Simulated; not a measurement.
# Sn2Nb2Rh2, PBE: a self-consistent calculation at fixed positions

Program: an electronic-structure code (development build), plane waves with its own PAW datasets. The cell is disordered. It was generated, and needn't be a real material.

## Input

Lengths are in Å, energies in eV and positions fractional. Keys for the starting density, mixing and convergence are left out.

```yaml
crystal:
  lattice:
    - [4.852062, 0.469486, 0.967352]
    - [-0.499226, 4.301496, 1.153416]
    - [-0.235998, -0.090134, 5.639455]
  atoms:
    - { symbol: Sn, position: [0.941543, 0.374232, 0.246259] }
    - { symbol: Sn, position: [0.621855, 0.115109, 0.678121] }
    - { symbol: Nb, position: [0.478174, 0.488451, 0.01175] }
    - { symbol: Nb, position: [0.085225, 0.002508, 0.910273] }
    - { symbol: Rh, position: [0.940885, 0.593711, 0.643847] }
    - { symbol: Rh, position: [0.64079, 0.869699, 0.292606] }
kpoints:
  mp_grid: { grid: [4, 4, 4], shift: [0.5, 0.5, 0.0] }
magnetization:
  spin_polarized: false
scf:
  occupations: { method: fermi_dirac }
  lower_state_search: "off"
hamiltonian:
  pseudopotentials: { kind: paw }
  xc: pbe
basis:
  ecutwfc: 420
```

## Result

- Free energy: -33957.3809 eV per cell, -5659.5635 eV per atom (its zero depends on the PAW datasets)
- Energy extrapolated to zero smearing: -33957.2965 eV per cell
- Valence electrons: 88
- k-points at the start of the run: 32
- Spin: not polarised

Electrons near each atom are the smooth valence density's integral over a sphere (radii in Å: Sn 1.40, Nb 1.40, Rh 1.40). The spheres may overlap, only waves up to 11 Å⁻¹ are summed, and the values aren't ionic charges.

| Atom | Electrons |
|---|---|
| Sn 1 | 12.60 |
| Sn 2 | 12.59 |
| Nb 3 | 11.24 |
| Nb 4 | 11.26 |
| Rh 5 | 16.28 |
| Rh 6 | 16.28 |

Long-wave Fourier components of the smooth valence density, as the integral over the cell of the density times exp(-iG·r), in electrons:

| h k l | d, Å | Re | Im |
|---|---|---|---|
| 0 0 1 | 5.410 | 1.51 | 1.02 |
| 1 0 0 | 4.912 | 5.28 | 21.3 |
| 0 1 0 | 4.343 | -1.49 | 2.15 |
| 1 0 1 | 3.940 | 1.40 | -7.22 |
| 0 1 1 | 3.882 | 1.94 | -2.96 |
| 1 0 -1 | 3.394 | -8.82 | -17.6 |
| 1 -1 0 | 3.263 | -8.02 | 2.74 |
| 1 1 0 | 3.244 | -13.4 | 1.60 |
| 1 1 1 | 3.208 | 7.64 | 0.47 |
| 0 1 -1 | 3.043 | -2.23 | -5.37 |
| 1 -1 -1 | 2.905 | -3.59 | 3.60 |
| 0 0 2 | 2.705 | -14.2 | -6.16 |
| 1 -1 1 | 2.695 | 36.2 | -3.00 |
| 0 1 2 | 2.599 | -7.47 | 13.2 |

This state isn't known to be the ground state.
